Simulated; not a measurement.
# Ho2Bi4Nd2, PBE: a self-consistent calculation at fixed positions

Program: an electronic-structure code (development build), plane waves with its own PAW datasets. The cell is a known structure type with other elements put in, at an estimated volume. It was generated, and needn't be a real material.

## Input

Lengths are in Å, energies in eV and positions fractional. Keys for the starting density, mixing and convergence are left out.

```yaml
crystal:
  lattice:
    - [4.891832, 0.0, 0.0]
    - [2.445916, -10.248109, 0.0]
    - [0.0, 0.0, -4.822983]
  atoms:
    - { symbol: Ho, position: [0.416, 0.168, 0.5] }
    - { symbol: Ho, position: [0.584, 0.832, 0.5] }
    - { symbol: Bi, position: [0.0, 0.0, 0.5] }
    - { symbol: Nd, position: [0.136, 0.728, 0.0] }
    - { symbol: Nd, position: [0.864, 0.272, 0.0] }
    - { symbol: Bi, position: [0.288, 0.424, 0.5] }
    - { symbol: Bi, position: [0.712, 0.576, 0.5] }
    - { symbol: Bi, position: [0.5, 0.0, 0.0] }
kpoints:
  mp_grid: { grid: [4, 2, 4], shift: [0.5, 0.0, 0.0] }
magnetization:
  spin_polarized: false
scf:
  occupations: { method: cold, width: 0.0815 }
  lower_state_search: "off"
hamiltonian:
  pseudopotentials: { kind: paw }
  xc: pbe
basis:
  ecutwfc: 420
```

## Result

- Free energy: -86877.8665 eV per cell, -10859.7333 eV per atom (its zero depends on the PAW datasets)
- Energy extrapolated to zero smearing: -86877.8667 eV per cell
- Valence electrons: 130
- k-points at the start of the run: 12
- Spin: not polarised

Electrons near each atom are the smooth valence density's integral over a sphere (radii in Å: Ho 1.40, Bi 1.40, Nd 1.40). The spheres may overlap, only waves up to 11 Å⁻¹ are summed, and the values aren't ionic charges.

| Atom | Electrons |
|---|---|
| Ho 1 | 19.30 |
| Ho 2 | 19.30 |
| Bi 3 | 13.06 |
| Nd 4 | 11.47 |
| Nd 5 | 11.47 |
| Bi 6 | 13.06 |
| Bi 7 | 13.06 |
| Bi 8 | 13.07 |

Long-wave Fourier components of the smooth valence density, as its integral over the cell times exp(-iG·r), in electrons:

| h k l | d, Å | Re | Im |
|---|---|---|---|
| 0 1 0 | 10.248 | 19.4 | 0.00 |
| 0 2 0 | 5.124 | -1.02 | 0.00 |
| 0 0 1 | 4.823 | -37.6 | 0.00 |
| 1 0 0 | 4.758 | -22.2 | 0.00 |
| 1 1 0 | 4.758 | -22.2 | 0.00 |
| 0 1 1 | 4.364 | 0.23 | 0.00 |
| 0 1 -1 | 4.364 | 0.23 | 0.00 |
| 1 2 0 | 3.977 | -0.78 | 0.00 |
| 1 -1 0 | 3.977 | -0.78 | 0.00 |
| 0 2 1 | 3.512 | -10.2 | 0.00 |
| 0 2 -1 | 3.512 | -10.2 | 0.00 |
| 0 3 0 | 3.416 | -7.74 | 0.00 |
| 1 0 1 | 3.387 | 21.5 | 0.00 |
| 1 0 -1 | 3.387 | 21.5 | 0.00 |

This state isn't known to be the ground state.
